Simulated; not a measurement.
# Ni2F6, PBE +U: a self-consistent calculation at fixed positions

Program: an electronic-structure code (development build), plane waves with its own PAW datasets. The cell is a known structure type with other elements put in, at an estimated volume. It was generated, and needn't be a real material.

## Input

Lengths are in Å, energies in eV and positions fractional. Keys for the starting density, mixing and convergence are left out.

```yaml
crystal:
  lattice:
    - [3.66667745, 0.0, 0.0]
    - [0.0, 3.66667745, 0.0]
    - [0.0, 0.0, 7.3333549]
  atoms:
    - { symbol: Ni, position: [0.0, 0.0, 0.0], spin: 3.0 }
    - { symbol: Ni, position: [0.0, 0.0, 0.5], spin: 3.0 }
    - { symbol: F, position: [0.5, 0.0, 0.0] }
    - { symbol: F, position: [0.5, 0.0, 0.5] }
    - { symbol: F, position: [0.0, 0.5, 0.0] }
    - { symbol: F, position: [0.0, 0.5, 0.5] }
    - { symbol: F, position: [0.0, 0.0, 0.25] }
    - { symbol: F, position: [0.0, 0.0, 0.75] }
kpoints:
  mp_grid: { grid: [5, 5, 3], shift: [0.5, 0.5, 0.0] }
magnetization:
  spin_polarized: true
scf:
  occupations: { method: fermi_dirac, width: 0.0217 }
hamiltonian:
  pseudopotentials: { kind: paw }
  xc: pbe
  hubbard:
    projectors: all-electron-ortho-atomic
    sites: [{ species: Ni, l: d, u_eff: 3.75 }]
basis:
  ecutwfc: 420
```

## Result

- Free energy: -16521.9453 eV per cell, -2065.2432 eV per atom (its zero depends on the PAW datasets)
- Energy extrapolated to zero smearing: -16521.9446 eV per cell
- Valence electrons: 78
- k-points at the start of the run: 12
- Spin: collinear
- Total spin moment of the cell: about 2.0 μB

Electrons near each atom are the smooth valence density's integral over a sphere (radii in Å: Ni 1.38, F 0.96). The spheres may overlap, only waves up to 11 Å⁻¹ are summed, and the values aren't ionic charges. The spin moments are the program's own, from other spheres that don't overlap.

| Atom | Electrons | Spin moment, μB |
|---|---|---|
| Ni 1 | 18.96 | 1.09 |
| Ni 2 | 18.96 | 1.09 |
| F 3 | 6.74 | -0.06 |
| F 4 | 6.74 | -0.06 |
| F 5 | 6.74 | -0.06 |
| F 6 | 6.74 | -0.06 |
| F 7 | 6.75 | -0.05 |
| F 8 | 6.75 | -0.05 |

Long-wave Fourier components of the smooth valence density, as the integral over the cell of the density times exp(-iG·r), in electrons:

| h k l | d, Å | Re | Im |
|---|---|---|---|
| 0 0 2 | 3.667 | 40.5 | 0.00 |
| 0 1 0 | 3.667 | 40.5 | 0.00 |
| 1 0 0 | 3.667 | 40.5 | 0.00 |
| 0 1 2 | 2.593 | 14.6 | 0.00 |
| 0 1 -2 | 2.593 | 14.6 | 0.00 |
| 1 0 2 | 2.593 | 14.6 | 0.00 |
| 1 0 -2 | 2.593 | 14.6 | 0.00 |
| 1 1 0 | 2.593 | 14.7 | 0.00 |
| 1 -1 0 | 2.593 | 14.7 | 0.00 |
| 1 1 2 | 2.117 | -3.48 | 0.00 |
| 1 1 -2 | 2.117 | -3.48 | 0.00 |
| 1 -1 2 | 2.117 | -3.48 | 0.00 |
| 1 -1 -2 | 2.117 | -3.48 | 0.00 |
| 0 0 4 | 1.833 | 40.9 | 0.00 |

This state isn't known to be the ground state.
